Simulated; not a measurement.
# K4HgP2, PBE: a self-consistent calculation at fixed positions

Program: an electronic-structure code (development build), plane waves with its own PAW datasets. The cell is strained, with displaced atoms. It was generated, and needn't be a real material.

## Input

Lengths are in Å, energies in eV and positions fractional. Keys for the starting density, mixing and convergence are left out.

```yaml
crystal:
  lattice:
    - [3.020343, 4.893754, 0.039534]
    - [-2.754246, 4.740123, -0.026101]
    - [0.015377, -3.198991, 8.782425]
  atoms:
    - { symbol: K, position: [0.395985, 0.382036, 0.164864] }
    - { symbol: K, position: [0.606176, 0.606151, 0.827624] }
    - { symbol: Hg, position: [0.002202, 0.9972, 0.002344] }
    - { symbol: P, position: [0.091307, 0.080139, 0.266266] }
    - { symbol: P, position: [0.921888, 0.913192, 0.734134] }
    - { symbol: K, position: [0.214504, 0.19738, 0.624675] }
    - { symbol: K, position: [0.791469, 0.785314, 0.376441] }
kpoints:
  mp_grid: { grid: [4, 4, 2], shift: [0.0, 0.0, 0.0] }
magnetization:
  spin_polarized: false
scf:
  occupations: { method: fermi_dirac }
  lower_state_search: "off"
hamiltonian:
  pseudopotentials: { kind: paw }
  xc: pbe
basis:
  ecutwfc: 420
```

## Result

- Free energy: -21478.5779 eV per cell, -3068.3683 eV per atom (its zero depends on the PAW datasets)
- Energy extrapolated to zero smearing: -21478.5771 eV per cell
- Valence electrons: 66
- k-points at the start of the run: 20
- Spin: not polarised

Electrons near each atom are the smooth valence density's integral over a sphere (radii in Å: K 1.40, Hg 1.40, P 1.39). The spheres may overlap, only waves up to 11 Å⁻¹ are summed, and the values aren't ionic charges.

| Atom | Electrons |
|---|---|
| K 1 | 7.84 |
| K 2 | 7.84 |
| Hg 3 | 18.81 |
| P 4 | 4.48 |
| P 5 | 4.45 |
| K 6 | 7.85 |
| K 7 | 7.85 |

Long-wave Fourier components of the smooth valence density, as its integral over the cell times exp(-iG·r), in electrons:

| h k l | d, Å | Re | Im |
|---|---|---|---|
| 0 0 1 | 8.785 | 14.2 | -0.04 |
| 1 0 0 | 4.998 | 15.5 | -0.48 |
| 0 1 0 | 4.738 | 15.9 | 0.24 |
| 1 1 -1 | 4.732 | 15.6 | 0.26 |
| 1 0 -1 | 4.698 | 9.70 | 0.01 |
| 0 1 -1 | 4.564 | 9.84 | -0.06 |
| 1 1 0 | 4.522 | 10.5 | -0.33 |
| 0 0 2 | 4.393 | 2.27 | -0.77 |
| 1 0 1 | 4.060 | 6.41 | -0.62 |
| 1 1 -2 | 3.882 | 5.42 | 1.01 |
| 0 1 1 | 3.863 | 5.90 | -0.42 |
| 1 0 -2 | 3.615 | 31.7 | -0.31 |
| 0 1 -2 | 3.595 | 31.6 | 1.13 |
| 1 1 1 | 3.557 | 31.7 | 0.89 |

This state isn't known to be the ground state.
